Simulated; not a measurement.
# Mg3Tm3Ga3, a composed functional: a self-consistent calculation at fixed positions

Program: an electronic-structure code (development build), plane waves with its own PAW datasets. The cell matches entry 7222783 of the Crystallography Open Database, at 1.034 times its volume per atom.

## Input

Lengths are in Å, energies in eV and positions fractional. Keys for the starting density, mixing and convergence are left out.

```yaml
crystal:
  lattice:
    - [3.633137, 6.292775, 0.0]
    - [-3.633137, 6.292775, 0.0]
    - [0.0, 0.0, 4.428534]
  atoms:
    - { symbol: Mg, position: [0.2433, 0.7567, 0.5] }
    - { symbol: Mg, position: [0.7567, 0.0, 0.5] }
    - { symbol: Mg, position: [0.0, 0.2433, 0.5] }
    - { symbol: Tm, position: [0.57157, 0.42843, 0.0] }
    - { symbol: Tm, position: [0.42843, 0.0, 0.0] }
    - { symbol: Tm, position: [0.0, 0.57157, 0.0] }
    - { symbol: Ga, position: [0.6667, 0.6666, 0.5] }
    - { symbol: Ga, position: [0.3333, 0.3334, 0.5] }
    - { symbol: Ga, position: [0.0, 0.0, 0.0] }
kpoints:
  mp_grid: { grid: [3, 3, 4], shift: [0.0, 0.0, 0.0] }
magnetization:
  spin_polarized: false
scf:
  occupations: { method: fermi_dirac }
  lower_state_search: "off"
hamiltonian:
  pseudopotentials: { kind: paw }
  xc: { exchange: { b88: 0.67, rpbe: 0.33 }, correlation: pbe }
basis:
  ecutwfc: 420
```

## Result

- Free energy: -55969.0886 eV per cell, -6218.7876 eV per atom (its zero depends on the PAW datasets)
- Energy extrapolated to zero smearing: -55968.4846 eV per cell
- Valence electrons: 138
- k-points at the start of the run: 12
- Spin: not polarised

Electrons near each atom are the smooth valence density's integral over a sphere (radii in Å: Mg 1.40, Tm 1.40, Ga 1.40). The spheres may overlap, only waves up to 11 Å⁻¹ are summed, and the values aren't ionic charges.

| Atom | Electrons |
|---|---|
| Mg 1 | 8.99 |
| Mg 2 | 8.99 |
| Mg 3 | 8.99 |
| Tm 4 | 20.85 |
| Tm 5 | 20.85 |
| Tm 6 | 20.85 |
| Ga 7 | 12.11 |
| Ga 8 | 12.11 |
| Ga 9 | 12.11 |

Long-wave Fourier components of the smooth valence density, as its integral over the cell times exp(-iG·r), in electrons:

| h k l | d, Å | Re | Im |
|---|---|---|---|
| 0 1 0 | 6.293 | -6.82 | 0.00 |
| 1 0 0 | 6.293 | -6.81 | 0.00 |
| 1 1 0 | 6.293 | -6.81 | 0.00 |
| 0 0 1 | 4.428 | 20.8 | 0.00 |
| 1 -1 0 | 3.633 | 2.72 | -14.0 |
| 1 2 0 | 3.633 | 2.72 | -14.0 |
| 2 1 0 | 3.633 | 2.72 | 14.0 |
| 0 1 1 | 3.622 | -2.15 | 0.00 |
| 0 1 -1 | 3.622 | -2.15 | 0.00 |
| 1 0 1 | 3.622 | -2.16 | 0.00 |
| 1 0 -1 | 3.622 | -2.16 | 0.00 |
| 1 1 1 | 3.622 | -2.16 | 0.00 |
| 1 1 -1 | 3.622 | -2.16 | 0.00 |
| 0 2 0 | 3.146 | 29.1 | 0.00 |

This state isn't known to be the ground state.
